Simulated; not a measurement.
# LaO3Mn, r2SCAN0: a self-consistent calculation at fixed positions

Program: an electronic-structure code (development build), plane waves with its own PAW datasets. The cell is strained, with displaced atoms. It was generated, and needn't be a real material.

## Input

Lengths are in Å, energies in eV and positions fractional. Keys for the starting density, mixing and convergence are left out.

```yaml
crystal:
  lattice:
    - [3.788962, -8.0e-05, -0.070418]
    - [-8.0e-05, 3.747466, -0.011617]
    - [-0.070418, -0.011617, 3.835945]
  atoms:
    - { symbol: La, position: [0.996678, 0.008871, 0.009223] }
    - { symbol: O, position: [0.519144, 0.497994, 0.004293] }
    - { symbol: O, position: [0.016851, 0.498739, 0.495258] }
    - { symbol: O, position: [0.495871, 0.002884, 0.525987] }
    - { symbol: Mn, position: [0.523525, 0.493873, 0.484174], spin: 4.5 }
kpoints:
  mp_grid: { grid: [5, 5, 5], shift: [0, 0, 0] }
magnetization:
  spin_polarized: true
scf:
  occupations: { method: gaussian, width: 0.218 }
hamiltonian:
  pseudopotentials: { kind: paw }
  xc: r2scan0
basis:
  ecutwfc: 500
```

## Result

- Free energy: -11878.0434 eV per cell, -2375.6087 eV per atom (its zero depends on the PAW datasets)
- Energy extrapolated to zero smearing: -11878.0418 eV per cell
- Valence electrons: 44
- k-points at the start of the run: 63
- Spin: collinear
- Total spin moment of the cell: about 4.0 μB

Electrons near each atom are the smooth valence density's integral over a sphere (radii in Å: La 1.40, O 0.95, Mn 1.40). The spheres may overlap, only waves up to 11 Å⁻¹ are summed, and the values aren't ionic charges. The spin moments are the program's own, from other spheres that don't overlap.

| Atom | Electrons | Spin moment, μB |
|---|---|---|
| La 1 | 8.09 | 0.01 |
| O 2 | 5.86 | 0.04 |
| O 3 | 5.86 | 0.02 |
| O 4 | 5.86 | 0.01 |
| Mn 5 | 16.06 | 3.33 |

Long-wave Fourier components of the smooth valence density, as the integral over the cell of the density times exp(-iG·r), in electrons:

| h k l | d, Å | Re | Im |
|---|---|---|---|
| 0 0 1 | 3.834 | -11.0 | -0.93 |
| 1 0 0 | 3.787 | -11.0 | 1.76 |
| 0 1 0 | 3.747 | -11.2 | -0.95 |
| 1 0 -1 | 2.745 | 8.45 | -0.32 |
| 0 1 -1 | 2.688 | 8.60 | -1.46 |
| 0 1 1 | 2.672 | 8.47 | 1.94 |
| 1 -1 0 | 2.664 | 8.32 | -1.80 |
| 1 1 0 | 2.663 | 8.44 | -1.23 |
| 1 0 1 | 2.646 | 8.42 | -0.21 |
| 1 1 -1 | 2.219 | 4.40 | 1.64 |
| 1 -1 -1 | 2.210 | 4.45 | 2.45 |
| 1 -1 1 | 2.166 | 3.96 | -0.50 |
| 1 1 1 | 2.157 | 3.88 | -1.31 |
| 0 0 2 | 1.917 | 16.7 | 0.38 |

This state isn't known to be the ground state.
